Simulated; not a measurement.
# KHfS2, a composed functional: a self-consistent calculation at fixed positions

Program: an electronic-structure code (development build), plane waves with its own PAW datasets. The cell is a known structure type with other elements put in, then strained and with its atoms displaced. It was generated, and needn't be a real material.

## Input

Lengths are in Å, energies in eV and positions fractional. Keys for the starting density, mixing and convergence are left out.

```yaml
crystal:
  lattice:
    - [1.990733, 3.254361, -0.031803]
    - [-2.031475, 3.277883, 0.029921]
    - [-0.099437, -2.179404, 7.122936]
  atoms:
    - { symbol: K, position: [0.984979, 0.038874, 0.01208] }
    - { symbol: Hf, position: [0.48232, 0.533192, 0.501753] }
    - { symbol: S, position: [0.215057, 0.2582, 0.698448] }
    - { symbol: S, position: [0.733934, 0.775703, 0.295248] }
kpoints:
  mp_grid: { grid: [5, 5, 3], shift: [0.0, 0.0, 0.0] }
magnetization:
  spin_polarized: false
scf:
  occupations: { method: tetrahedron }
  lower_state_search: "off"
hamiltonian:
  pseudopotentials: { kind: paw }
  xc: { exchange: pbe, correlation: pbe }
basis:
  ecutwfc: 420
```

## Result

- Free energy: -19068.8894 eV per cell, -4767.2224 eV per atom (its zero depends on the PAW datasets)
- Valence electrons: 47
- k-points at the start of the run: 38
- Spin: not polarised

Electrons near each atom are the smooth valence density's integral over a sphere (radii in Å: K 1.40, Hf 1.40, S 1.32). The spheres may overlap, only waves up to 11 Å⁻¹ are summed, and the values aren't ionic charges.

| Atom | Electrons |
|---|---|
| K 1 | 7.89 |
| Hf 2 | 23.83 |
| S 3 | 5.42 |
| S 4 | 5.43 |

Long-wave Fourier components of the smooth valence density, as its integral over the cell times exp(-iG·r), in electrons:

| h k l | d, Å | Re | Im |
|---|---|---|---|
| 0 0 1 | 7.120 | -19.1 | -0.40 |
| 0 0 2 | 3.560 | 19.1 | -1.52 |
| 0 1 0 | 3.413 | -12.5 | 2.48 |
| 1 0 0 | 3.349 | -12.5 | -1.47 |
| 1 0 -1 | 3.270 | 17.6 | 2.31 |
| 0 1 -1 | 3.252 | 17.3 | -3.75 |
| 1 1 -1 | 3.229 | -11.5 | 1.21 |
| 1 1 0 | 3.122 | 17.2 | -2.84 |
| 0 1 1 | 2.929 | 26.1 | -5.69 |
| 1 0 1 | 2.837 | 25.8 | 2.56 |
| 1 1 -2 | 2.787 | 25.2 | -1.18 |
| 1 0 -2 | 2.699 | -9.30 | -0.76 |
| 0 1 -2 | 2.647 | -8.99 | 2.22 |
| 1 1 1 | 2.594 | -9.70 | 0.86 |

This state isn't known to be the ground state.
